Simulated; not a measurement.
# Cu2Bi2Ba2, PBE: a self-consistent calculation at fixed positions

Program: an electronic-structure code (development build), plane waves with its own PAW datasets. The cell is strained, with displaced atoms. It was generated, and needn't be a real material.

## Input

Lengths are in Å, energies in eV and positions fractional. Keys for the starting density, mixing and convergence are left out.

```yaml
crystal:
  lattice:
    - [4.600056, -0.057663, 0.044061]
    - [-2.349966, 4.0902, -0.048827]
    - [0.087992, -0.061791, 9.469028]
  atoms:
    - { symbol: Cu, position: [0.391552, 0.71991, 0.747442] }
    - { symbol: Cu, position: [0.647292, 0.282082, 0.268197] }
    - { symbol: Bi, position: [0.302182, 0.602633, 0.248127] }
    - { symbol: Bi, position: [0.66212, 0.343569, 0.731915] }
    - { symbol: Ba, position: [0.973919, 0.993985, 0.993219] }
    - { symbol: Ba, position: [0.920662, 0.9678, 0.49195] }
kpoints:
  mp_grid: { grid: [5, 5, 2], shift: [0.5, 0.0, 0.0] }
magnetization:
  spin_polarized: false
scf:
  occupations: { method: fermi_dirac }
  lower_state_search: "off"
hamiltonian:
  pseudopotentials: { kind: paw }
  xc: pbe
basis:
  ecutwfc: 420
```

## Result

- Free energy: -49945.4519 eV per cell, -8324.2420 eV per atom (its zero depends on the PAW datasets)
- Energy extrapolated to zero smearing: -49945.4393 eV per cell
- Valence electrons: 88
- k-points at the start of the run: 26
- Spin: not polarised

Electrons near each atom are the smooth valence density's integral over a sphere (radii in Å: Cu 1.40, Bi 1.40, Ba 1.40). The spheres may overlap, only waves up to 11 Å⁻¹ are summed, and the values aren't ionic charges.

| Atom | Electrons |
|---|---|
| Cu 1 | 18.47 |
| Cu 2 | 18.45 |
| Bi 3 | 13.06 |
| Bi 4 | 13.05 |
| Ba 5 | 7.37 |
| Ba 6 | 7.41 |

Long-wave Fourier components of the smooth valence density, as the integral over the cell of the density times exp(-iG·r), in electrons:

| h k l | d, Å | Re | Im |
|---|---|---|---|
| 0 0 1 | 9.467 | -3.84 | -0.04 |
| 0 0 2 | 4.734 | -43.7 | 1.62 |
| 0 1 0 | 4.060 | -9.94 | -1.10 |
| 1 -1 0 | 4.044 | -15.8 | 4.80 |
| 1 0 0 | 3.960 | -21.3 | 5.09 |
| 1 -1 1 | 3.750 | -5.69 | 3.39 |
| 0 1 -1 | 3.749 | 18.1 | -0.83 |
| 0 1 1 | 3.714 | -16.1 | 4.30 |
| 1 -1 -1 | 3.689 | 9.62 | -0.45 |
| 1 0 1 | 3.666 | 7.58 | -8.56 |
| 1 0 -1 | 3.640 | -3.03 | 0.95 |
| 0 0 3 | 3.156 | 8.19 | -0.47 |
| 1 -1 2 | 3.110 | 30.8 | -1.77 |
| 0 1 -2 | 3.101 | 21.5 | 0.89 |

This state isn't known to be the ground state.
